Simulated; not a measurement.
# GeHf, PBE: a self-consistent calculation at fixed positions

Program: an electronic-structure code (development build), plane waves with its own PAW datasets. The cell is a known structure type with other elements put in, then strained and with its atoms displaced. It was generated, and needn't be a real material.

## Input

Lengths are in Å, energies in eV and positions fractional. Keys for the starting density, mixing and convergence are left out.

```yaml
crystal:
  lattice:
    - [-0.174415, 2.588001, 2.648882]
    - [2.572298, -0.118898, 2.593365]
    - [2.626201, 2.586386, -0.1728]
  atoms:
    - { symbol: Ge, position: [0.464692, 0.545971, 0.415324] }
    - { symbol: Hf, position: [0.002101, 0.983694, 0.978083] }
kpoints:
  mp_grid: { grid: [6, 6, 6], shift: [0.5, 0.0, 0.5] }
magnetization:
  spin_polarized: false
scf:
  occupations: { method: fermi_dirac }
  lower_state_search: "off"
hamiltonian:
  pseudopotentials: { kind: paw }
  xc: pbe
basis:
  ecutwfc: 420
```

## Result

- Free energy: -20016.9753 eV per cell, -10008.4876 eV per atom (its zero depends on the PAW datasets)
- Energy extrapolated to zero smearing: -20016.9685 eV per cell
- Valence electrons: 40
- k-points at the start of the run: 108
- Spin: not polarised

Electrons near each atom are the smooth valence density's integral over a sphere (radii in Å: Ge 1.40, Hf 1.40). The spheres may overlap, only waves up to 11 Å⁻¹ are summed, and the values aren't ionic charges.

| Atom | Electrons |
|---|---|
| Ge 1 | 13.50 |
| Hf 2 | 24.08 |

Long-wave Fourier components of the smooth valence density, as its integral over the cell times exp(-iG·r), in electrons:

| h k l | d, Å | Re | Im |
|---|---|---|---|
| 1 0 0 | 3.179 | 8.19 | -2.47 |
| 0 0 1 | 3.175 | 9.17 | -2.66 |
| 0 1 0 | 3.096 | 8.12 | 4.67 |
| 1 1 1 | 2.915 | 8.04 | -0.48 |
| 1 1 0 | 2.698 | 25.1 | 0.83 |
| 0 1 1 | 2.677 | 24.3 | 5.99 |
| 1 0 1 | 2.643 | 22.2 | 8.10 |
| 1 0 -1 | 1.988 | 18.8 | -4.02 |
| 0 1 -1 | 1.933 | 16.4 | -5.60 |
| 1 -1 0 | 1.927 | 17.6 | 2.13 |
| 2 1 1 | 1.845 | 16.0 | 6.64 |
| 1 1 2 | 1.837 | 13.8 | 9.58 |
| 1 2 1 | 1.823 | 16.9 | 4.68 |
| 1 1 -1 | 1.677 | 4.48 | 3.05 |

This state isn't known to be the ground state.
